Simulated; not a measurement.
# Bi4Pb2Te3Se4, a composed functional: a self-consistent calculation at fixed positions

Program: an electronic-structure code (development build), plane waves with its own PAW datasets. The cell is a crystal's, with a point defect. It was generated, and needn't be a real material.

## Input

Lengths are in Å, energies in eV and positions fractional. Keys for the starting density, mixing and convergence are left out.

```yaml
crystal:
  lattice:
    - [4.216877, -0.03411, -0.031784]
    - [-2.137978, 3.588302, -0.019131]
    - [-2.318488, 0.95274, 26.548791]
  atoms:
    - { symbol: Bi, position: [0.973657, 0.064539, 0.799322] }
    - { symbol: Bi, position: [0.063935, 0.042484, 0.18592] }
    - { symbol: Bi, position: [0.283439, 0.932722, 0.452353] }
    - { symbol: Bi, position: [0.782317, 0.114022, 0.558338] }
    - { symbol: Pb, position: [0.776583, 0.421489, 0.928218] }
    - { symbol: Pb, position: [0.358004, 0.564791, 0.058024] }
    - { symbol: Te, position: [0.631134, 0.491659, 0.748601] }
    - { symbol: Te, position: [0.445821, 0.621998, 0.261637] }
    - { symbol: Te, position: [0.20235, 0.781658, 0.642938] }
    - { symbol: Se, position: [0.187991, 0.685949, 0.878842] }
    - { symbol: Se, position: [0.65884, 0.21323, 0.130324] }
    - { symbol: Se, position: [0.944396, 0.042697, 0.9871] }
    - { symbol: Se, position: [0.47003, 0.526536, 0.521866] }
kpoints:
  mp_grid: { grid: [5, 5, 1], shift: [0.0, 0.5, 0.0] }
magnetization:
  spin_polarized: false
scf:
  occupations: { method: fermi_dirac }
  lower_state_search: "off"
hamiltonian:
  pseudopotentials: { kind: paw }
  xc: { exchange: { slater: 0.84, b88: 0.16 }, correlation: lda }
total_charge: -1
basis:
  ecutwfc: 420
```

## Result

- Free energy: -114177.6569 eV per cell, -8782.8967 eV per atom (its zero depends on the PAW datasets)
- Energy extrapolated to zero smearing: -114177.5651 eV per cell
- Valence electrons: 201
- k-points at the start of the run: 13
- Spin: not polarised

Electrons near each atom are the smooth valence density's integral over a sphere (radii in Å: Bi 1.40, Pb 1.40, Te 1.40, Se 1.40). The spheres may overlap, only waves up to 11 Å⁻¹ are summed, and the values aren't ionic charges.

| Atom | Electrons |
|---|---|
| Bi 1 | 13.07 |
| Bi 2 | 12.89 |
| Bi 3 | 12.80 |
| Bi 4 | 13.04 |
| Pb 5 | 12.69 |
| Pb 6 | 12.01 |
| Te 7 | 14.35 |
| Te 8 | 14.09 |
| Te 9 | 14.05 |
| Se 10 | 15.71 |
| Se 11 | 15.21 |
| Se 12 | 15.22 |
| Se 13 | 15.42 |

Long-wave Fourier components of the smooth valence density, as its integral over the cell times exp(-iG·r), in electrons:

| h k l | d, Å | Re | Im |
|---|---|---|---|
| 0 0 1 | 26.538 | 19.0 | 17.8 |
| 0 0 2 | 13.269 | 15.2 | -16.8 |
| 0 0 3 | 8.846 | -33.6 | 17.1 |
| 0 0 4 | 6.635 | 20.3 | 2.73 |
| 0 0 5 | 5.308 | -4.47 | 7.58 |
| 0 0 6 | 4.423 | -6.87 | 11.6 |
| 0 0 7 | 3.791 | 1.16 | -0.21 |
| 1 -1 -1 | 3.654 | -12.2 | 12.3 |
| 1 -1 0 | 3.641 | 3.81 | 9.34 |
| 1 -1 -2 | 3.599 | -17.3 | 9.95 |
| 1 0 -1 | 3.597 | 28.3 | -4.90 |
| 1 0 0 | 3.597 | -3.20 | -5.33 |
| 0 1 0 | 3.570 | -1.44 | 6.54 |
| 1 -1 1 | 3.562 | 13.1 | -2.05 |

This state isn't known to be the ground state.
